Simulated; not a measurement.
# Na2Nb2O6, r2SCAN: a self-consistent calculation at fixed positions

Program: an electronic-structure code (development build), plane waves with its own PAW datasets. The cell matches entry 9015979 of the Crystallography Open Database, at 1.012 times its volume per atom.

## Input

Lengths are in Å, energies in eV and positions fractional. Keys for the starting density, mixing and convergence are left out.

```yaml
crystal:
  lattice:
    - [2.67858065, 1.54647741, 5.22528576]
    - [-2.67858065, 1.54647741, 5.22528576]
    - [0.0, -3.09295481, 5.22528576]
  atoms:
    - { symbol: Na, position: [0.357, 0.357, 0.357] }
    - { symbol: Na, position: [0.643, 0.643, 0.643] }
    - { symbol: Nb, position: [0.1494, 0.1494, 0.1494] }
    - { symbol: Nb, position: [0.8506, 0.8506, 0.8506] }
    - { symbol: O, position: [0.545, 0.981, 0.191] }
    - { symbol: O, position: [0.191, 0.545, 0.981] }
    - { symbol: O, position: [0.981, 0.191, 0.545] }
    - { symbol: O, position: [0.455, 0.019, 0.809] }
    - { symbol: O, position: [0.809, 0.455, 0.019] }
    - { symbol: O, position: [0.019, 0.809, 0.455] }
kpoints:
  mp_grid: { grid: [4, 4, 4], shift: [0.5, 0.5, 0.5] }
magnetization:
  spin_polarized: false
scf:
  occupations: { method: fermi_dirac }
  lower_state_search: "off"
hamiltonian:
  pseudopotentials: { kind: paw }
  xc: r2scan
basis:
  ecutwfc: 500
```

## Result

- Free energy: -15527.4357 eV per cell, -1552.7436 eV per atom (its zero depends on the PAW datasets)
- Energy extrapolated to zero smearing: -15527.4357 eV per cell
- Valence electrons: 80
- k-points at the start of the run: 12
- Spin: not polarised

Electrons near each atom are the smooth valence density's integral over a sphere (radii in Å: Na 1.40, Nb 1.40, O 0.95). The spheres may overlap, only waves up to 11 Å⁻¹ are summed, and the values aren't ionic charges.

| Atom | Electrons |
|---|---|
| Na 1 | 8.39 |
| Na 2 | 8.39 |
| Nb 3 | 11.85 |
| Nb 4 | 11.85 |
| O 5 | 5.76 |
| O 6 | 5.76 |
| O 7 | 5.76 |
| O 8 | 5.76 |
| O 9 | 5.76 |
| O 10 | 5.76 |

Long-wave Fourier components of the smooth valence density, as the integral over the cell of the density times exp(-iG·r), in electrons:

| h k l | d, Å | Re | Im |
|---|---|---|---|
| 1 1 1 | 5.225 | -11.3 | 0.00 |
| 0 1 0 | 4.449 | 5.47 | 0.00 |
| 1 0 0 | 4.449 | 5.47 | 0.00 |
| 0 0 1 | 4.449 | 5.47 | 0.00 |
| 1 1 0 | 3.992 | -14.7 | 0.00 |
| 0 1 1 | 3.992 | -14.7 | 0.00 |
| 1 0 1 | 3.992 | -14.7 | 0.00 |
| 1 2 1 | 2.994 | -18.8 | 0.00 |
| 2 1 1 | 2.994 | -18.8 | 0.00 |
| 1 1 2 | 2.994 | -18.8 | 0.00 |
| 0 1 -1 | 2.679 | 13.5 | 0.00 |
| 1 0 -1 | 2.679 | 13.5 | 0.00 |
| 1 -1 0 | 2.679 | 13.5 | 0.00 |
| 2 2 2 | 2.613 | -5.59 | 0.00 |

This state isn't known to be the ground state.
